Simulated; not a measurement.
# N3Ca3B, PBE0: a self-consistent calculation at fixed positions

Program: an electronic-structure code (development build), plane waves with its own PAW datasets. The cell is strained, with displaced atoms. It was generated, and needn't be a real material.

## Input

Lengths are in Å, energies in eV and positions fractional. Keys for the starting density, mixing and convergence are left out.

```yaml
crystal:
  lattice:
    - [3.567642, -0.018096, -0.001205]
    - [-0.018096, 3.56893, 0.002585]
    - [-0.002788, 0.005983, 8.308922]
  atoms:
    - { symbol: "N", position: [0.01219, 0.00564, 0.325035] }
    - { symbol: "N", position: [0.99412, 0.970795, 0.658932] }
    - { symbol: Ca, position: [0.503909, 0.55884, 0.279442] }
    - { symbol: Ca, position: [0.472166, 0.481399, 0.740338] }
    - { symbol: "N", position: [0.489322, 0.514802, 0.018775] }
    - { symbol: Ca, position: [0.021592, 0.03902, 0.995745] }
    - { symbol: B, position: [0.947245, 0.961652, 0.496237] }
kpoints:
  mp_grid: { grid: [3, 3, 1], shift: [0, 0, 0] }
magnetization:
  spin_polarized: false
scf:
  occupations: { method: fermi_dirac, width: 0.1096 }
hamiltonian:
  pseudopotentials: { kind: paw }
  xc: pbe0
basis:
  ecutwfc: 420
```

## Result

The hybrid ran on the mesh above. Its free energy and density were then corrected to a 5×5×2 mesh, by adding the change that a PBE run showed between the two meshes.

- Free energy: -6768.0481 eV per cell, -966.8640 eV per atom (its zero depends on the PAW datasets)
- Valence electrons: 48
- k-points at the start of the run: 5
- Spin: not polarised

Electrons near each atom are the smooth valence density's integral over a sphere (radii in Å: N 1.02, Ca 1.40, B 1.15). The spheres may overlap, only waves up to 11 Å⁻¹ are summed, and the values aren't ionic charges.

| Atom | Electrons |
|---|---|
| N 1 | 4.99 |
| N 2 | 5.07 |
| Ca 3 | 8.69 |
| Ca 4 | 8.56 |
| N 5 | 4.82 |
| Ca 6 | 8.56 |
| B 7 | 3.98 |

Long-wave Fourier components of the smooth valence density, as the integral over the cell of the density times exp(-iG·r), in electrons:

| h k l | d, Å | Re | Im |
|---|---|---|---|
| 0 0 1 | 8.309 | 4.34 | -0.58 |
| 0 0 2 | 4.154 | -4.64 | 0.70 |
| 0 1 0 | 3.569 | -0.79 | 1.40 |
| 1 0 0 | 3.567 | -1.01 | -1.75 |
| 0 1 1 | 3.281 | 0.48 | -2.20 |
| 1 0 -1 | 3.279 | -2.39 | -1.83 |
| 0 1 -1 | 3.277 | -3.99 | -2.02 |
| 1 0 1 | 3.277 | -0.74 | -0.99 |
| 0 0 3 | 2.770 | 17.9 | -0.47 |
| 0 1 2 | 2.709 | 9.29 | -2.44 |
| 1 0 -2 | 2.707 | 9.54 | 0.78 |
| 1 0 2 | 2.706 | 9.77 | -0.31 |
| 0 1 -2 | 2.705 | 9.33 | -1.71 |
| 1 -1 0 | 2.536 | 24.0 | 2.44 |

This state isn't known to be the ground state.
